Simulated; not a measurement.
# LaS2Rb, r2SCAN with spin-orbit coupling: a self-consistent calculation at fixed positions

Program: an electronic-structure code (development build), plane waves with its own PAW datasets. The cell matches entry 4030785 of the Crystallography Open Database, at 1.044 times its volume per atom.

## Input

Lengths are in Å, energies in eV and positions fractional. Keys for the starting density, mixing and convergence are left out.

```yaml
crystal:
  lattice:
    - [4.357505, 0.0, 0.0]
    - [-2.178753, 3.773715, 0.0]
    - [-2.178753, 1.257905, 7.752758]
  atoms:
    - { symbol: La, position: [0.5, 0.5, 0.5] }
    - { symbol: S, position: [0.2337, 0.7663, 0.7011] }
    - { symbol: S, position: [0.7663, 0.2337, 0.2989] }
    - { symbol: Rb, position: [0.0, 0.0, 0.0] }
kpoints:
  mp_grid: { grid: [5, 5, 3], shift: [0.5, 0.5, 0.0] }
magnetization:
  noncollinear: true
  spin_orbit: true
scf:
  occupations: { method: fermi_dirac }
hamiltonian:
  pseudopotentials: { kind: paw_fr }
  xc: r2scan
basis:
  ecutwfc: 500
```

## Result

- Free energy: -11344.3811 eV per cell, -2836.0953 eV per atom (its zero depends on the PAW datasets)
- Energy extrapolated to zero smearing: -11344.3811 eV per cell
- Valence electrons: 32
- k-points at the start of the run: 24
- Spin: spinor wavefunctions, with every site's spin moment under 0.01 μB

Electrons near each atom are the smooth valence density's integral over a sphere (radii in Å: La 1.40, S 1.32, Rb 1.40). The spheres may overlap, only waves up to 11 Å⁻¹ are summed, and the values aren't ionic charges.

| Atom | Electrons |
|---|---|
| La 1 | 8.08 |
| S 2 | 5.35 |
| S 3 | 5.35 |
| Rb 4 | 7.47 |

Long-wave Fourier components of the smooth valence density, as its integral over the cell times exp(-iG·r), in electrons:

| h k l | d, Å | Re | Im |
|---|---|---|---|
| 0 0 1 | 7.753 | -4.66 | 0.00 |
| 0 0 2 | 3.876 | 4.80 | 0.00 |
| 1 0 0 | 3.725 | 0.69 | 0.00 |
| 1 -1 -1 | 3.725 | 0.69 | 0.00 |
| 0 1 0 | 3.725 | 0.69 | 0.00 |
| 0 1 1 | 3.590 | 3.34 | 0.00 |
| 1 0 -1 | 3.590 | 3.34 | 0.00 |
| 1 -1 0 | 3.590 | 3.34 | 0.00 |
| 1 -1 -2 | 3.166 | 14.3 | 0.00 |
| 1 0 1 | 3.166 | 14.3 | 0.00 |
| 0 1 -1 | 3.166 | 14.3 | 0.00 |
| 1 0 -2 | 2.931 | 2.75 | 0.00 |
| 1 -1 1 | 2.931 | 2.75 | 0.00 |
| 0 1 2 | 2.931 | 2.75 | 0.00 |

This state isn't known to be the ground state.
